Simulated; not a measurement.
# TbB6Rh6, a composed functional: a self-consistent calculation at fixed positions

Program: an electronic-structure code (development build), plane waves with its own PAW datasets. The cell is a known structure type with other elements put in, at an estimated volume. It was generated, and needn't be a real material.

## Input

Lengths are in Å, energies in eV and positions fractional. Keys for the starting density, mixing and convergence are left out.

```yaml
crystal:
  lattice:
    - [2.24941893, 3.89610733, 0.0]
    - [-2.24941893, 3.89610733, 0.0]
    - [0.0, 0.0, 7.34050977]
  atoms:
    - { symbol: Tb, position: [0.0, 0.0, 0.0] }
    - { symbol: B, position: [0.3333, 0.3334, 0.5] }
    - { symbol: B, position: [0.6666, 0.6667, 0.5] }
    - { symbol: B, position: [0.3333, 0.3334, 0.0] }
    - { symbol: B, position: [0.6666, 0.6667, 0.0] }
    - { symbol: B, position: [0.0, 0.0, 0.6624] }
    - { symbol: B, position: [0.0, 0.0, 0.3376] }
    - { symbol: Rh, position: [0.5, 0.5, 0.7525] }
    - { symbol: Rh, position: [0.5, 0.0, 0.7525] }
    - { symbol: Rh, position: [0.0, 0.5, 0.7525] }
    - { symbol: Rh, position: [0.0, 0.5, 0.2475] }
    - { symbol: Rh, position: [0.5, 0.0, 0.2475] }
    - { symbol: Rh, position: [0.5, 0.5, 0.2475] }
kpoints:
  mp_grid: { grid: [5, 5, 3], shift: [0.0, 0.0, 0.5] }
magnetization:
  spin_polarized: false
scf:
  occupations: { method: fermi_dirac, width: 0.0637 }
  lower_state_search: "off"
hamiltonian:
  pseudopotentials: { kind: paw }
  xc:
    exchange: { pbe: { weight: 1.0, kappa: 0.523, mu: 0.2209 } }
    correlation: { pbe: { weight: 1.0, beta: 0.0522 } }
basis:
  ecutwfc: 420
```

## Result

- Free energy: -49268.5839 eV per cell, -3789.8911 eV per atom (its zero depends on the PAW datasets)
- Energy extrapolated to zero smearing: -49268.3902 eV per cell
- Valence electrons: 139
- k-points at the start of the run: 18
- Spin: not polarised

Electrons near each atom are the smooth valence density's integral over a sphere (radii in Å: Tb 1.40, B 1.15, Rh 1.40). The spheres may overlap, only waves up to 11 Å⁻¹ are summed, and the values aren't ionic charges.

| Atom | Electrons |
|---|---|
| Tb 1 | 17.53 |
| B 2 | 2.81 |
| B 3 | 2.81 |
| B 4 | 3.12 |
| B 5 | 3.12 |
| B 6 | 2.73 |
| B 7 | 2.73 |
| Rh 8 | 17.74 |
| Rh 9 | 17.73 |
| Rh 10 | 17.73 |
| Rh 11 | 17.73 |
| Rh 12 | 17.73 |
| Rh 13 | 17.74 |

Long-wave Fourier components of the smooth valence density, as its integral over the cell times exp(-iG·r), in electrons:

| h k l | d, Å | Re | Im |
|---|---|---|---|
| 0 0 1 | 7.340 | 16.0 | 0.00 |
| 0 1 0 | 3.896 | -11.6 | 0.00 |
| 1 0 0 | 3.896 | -11.6 | 0.00 |
| 1 1 0 | 3.896 | -11.6 | 0.00 |
| 0 0 2 | 3.670 | -55.0 | 0.00 |
| 0 1 1 | 3.441 | 10.8 | 0.00 |
| 0 1 -1 | 3.441 | 10.8 | 0.00 |
| 1 0 1 | 3.441 | 10.8 | 0.00 |
| 1 0 -1 | 3.441 | 10.8 | 0.00 |
| 1 1 1 | 3.441 | 10.8 | 0.00 |
| 1 1 -1 | 3.441 | 10.8 | 0.00 |
| 0 1 2 | 2.671 | 26.6 | 0.00 |
| 0 1 -2 | 2.671 | 26.6 | 0.00 |
| 1 0 2 | 2.671 | 26.6 | 0.00 |

This state isn't known to be the ground state.
